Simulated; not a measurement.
# SnRb2S6, a composed functional: a self-consistent calculation at fixed positions

Program: an electronic-structure code (development build), plane waves with its own PAW datasets. The cell is a known structure type with other elements put in, then strained and with its atoms displaced. It was generated, and needn't be a real material.

## Input

Lengths are in Å, energies in eV and positions fractional. Keys for the starting density, mixing and convergence are left out.

```yaml
crystal:
  lattice:
    - [-0.010098, 5.002587, 5.012835]
    - [4.996751, -0.001331, 5.004068]
    - [5.000976, 4.998045, -0.005556]
  atoms:
    - { symbol: Sn, position: [0.012107, 0.993998, 0.991137] }
    - { symbol: Rb, position: [0.298767, 0.255972, 0.221654] }
    - { symbol: Rb, position: [0.766344, 0.719484, 0.737897] }
    - { symbol: S, position: [0.76496, 0.252624, 0.2394] }
    - { symbol: S, position: [0.254642, 0.747383, 0.2474] }
    - { symbol: S, position: [0.2574, 0.741049, 0.770495] }
    - { symbol: S, position: [0.755492, 0.212836, 0.773976] }
    - { symbol: S, position: [0.243995, 0.241466, 0.765811] }
    - { symbol: S, position: [0.75799, 0.765433, 0.229323] }
kpoints:
  mp_grid: { grid: [3, 3, 3], shift: [0.0, 0.0, 0.0] }
magnetization:
  spin_polarized: false
scf:
  occupations: { method: fermi_dirac }
  lower_state_search: "off"
hamiltonian:
  pseudopotentials: { kind: paw }
  xc: { exchange: r2scan, correlation: pbesol }
basis:
  ecutwfc: 500
```

## Result

- Free energy: -18068.0521 eV per cell, -2007.5613 eV per atom (its zero depends on the PAW datasets)
- Energy extrapolated to zero smearing: -18067.8386 eV per cell
- Valence electrons: 68
- k-points at the start of the run: 14
- Spin: not polarised

Electrons near each atom are the smooth valence density's integral over a sphere (radii in Å: Sn 1.40, Rb 1.40, S 1.32). The spheres may overlap, only waves up to 11 Å⁻¹ are summed, and the values aren't ionic charges.

| Atom | Electrons |
|---|---|
| Sn 1 | 12.54 |
| Rb 2 | 7.48 |
| Rb 3 | 7.47 |
| S 4 | 5.03 |
| S 5 | 5.05 |
| S 6 | 5.14 |
| S 7 | 5.13 |
| S 8 | 5.11 |
| S 9 | 5.09 |

Long-wave Fourier components of the smooth valence density, as its integral over the cell times exp(-iG·r), in electrons:

| h k l | d, Å | Re | Im |
|---|---|---|---|
| 1 0 0 | 5.789 | 10.9 | -0.64 |
| 0 0 1 | 5.782 | 15.2 | 0.70 |
| 0 1 0 | 5.775 | 11.4 | 0.42 |
| 1 1 1 | 5.773 | 14.1 | 0.17 |
| 1 1 0 | 5.011 | 7.31 | 1.83 |
| 0 1 1 | 5.004 | 7.16 | -1.05 |
| 1 0 1 | 5.001 | 6.99 | 0.84 |
| 1 0 -1 | 3.546 | 11.9 | -3.82 |
| 2 1 1 | 3.541 | 11.9 | -3.35 |
| 1 -1 0 | 3.539 | 12.2 | -2.10 |
| 0 1 -1 | 3.539 | 12.6 | -1.34 |
| 1 2 1 | 3.536 | 12.0 | 2.86 |
| 1 1 2 | 3.535 | 12.4 | 2.97 |
| 2 1 0 | 3.024 | 9.61 | -1.80 |

This state isn't known to be the ground state.
